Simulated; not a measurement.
# Ru4La2, r2SCAN: a self-consistent calculation at fixed positions

Program: an electronic-structure code (development build), plane waves with its own PAW datasets. The cell is a known structure type with other elements put in, at an estimated volume. It was generated, and needn't be a real material.

## Input

Lengths are in Å, energies in eV and positions fractional. Keys for the starting density, mixing and convergence are left out.

```yaml
crystal:
  lattice:
    - [0.0, 3.872352, 3.872352]
    - [3.872352, 0.0, 3.872352]
    - [3.872352, 3.872352, 0.0]
  atoms:
    - { symbol: Ru, position: [0.625, 0.625, 0.625] }
    - { symbol: Ru, position: [0.125, 0.625, 0.625] }
    - { symbol: Ru, position: [0.625, 0.625, 0.125] }
    - { symbol: Ru, position: [0.625, 0.125, 0.625] }
    - { symbol: La, position: [0.0, 0.0, 0.0] }
    - { symbol: La, position: [0.25, 0.25, 0.25] }
kpoints:
  mp_grid: { grid: [4, 4, 4], shift: [0.0, 0.0, 0.0] }
magnetization:
  spin_polarized: false
scf:
  occupations: { method: fermi_dirac }
  lower_state_search: "off"
hamiltonian:
  pseudopotentials: { kind: paw }
  xc: r2scan
basis:
  ecutwfc: 500
```

## Result

- Free energy: -36092.7735 eV per cell, -6015.4623 eV per atom (its zero depends on the PAW datasets)
- Energy extrapolated to zero smearing: -36092.6301 eV per cell
- Valence electrons: 86
- k-points at the start of the run: 8
- Spin: not polarised

Electrons near each atom are the smooth valence density's integral over a sphere (radii in Å: Ru 1.40, La 1.40). The spheres may overlap, only waves up to 11 Å⁻¹ are summed, and the values aren't ionic charges.

| Atom | Electrons |
|---|---|
| Ru 1 | 15.17 |
| Ru 2 | 15.17 |
| Ru 3 | 15.17 |
| Ru 4 | 15.17 |
| La 5 | 8.36 |
| La 6 | 8.36 |

Long-wave Fourier components of the smooth valence density, as its integral over the cell times exp(-iG·r), in electrons:

| h k l | d, Å | Re | Im |
|---|---|---|---|
| 0 1 0 | 4.471 | -11.1 | 11.1 |
| 1 0 0 | 4.471 | -11.1 | 11.1 |
| 1 1 1 | 4.471 | -11.1 | -11.1 |
| 0 0 1 | 4.471 | -11.1 | 11.1 |
| 1 1 2 | 2.738 | 6.54 | 0.00 |
| 1 2 1 | 2.738 | 6.54 | 0.00 |
| 1 -1 0 | 2.738 | 6.54 | 0.00 |
| 2 1 1 | 2.738 | 6.54 | 0.00 |
| 0 1 -1 | 2.738 | 6.54 | 0.00 |
| 1 0 -1 | 2.738 | 6.54 | 0.00 |
| 0 2 1 | 2.335 | 12.7 | 12.7 |
| 1 2 2 | 2.335 | 12.7 | -12.7 |
| 2 0 1 | 2.335 | 12.7 | 12.7 |
| 2 1 2 | 2.335 | 12.7 | -12.7 |

This state isn't known to be the ground state.
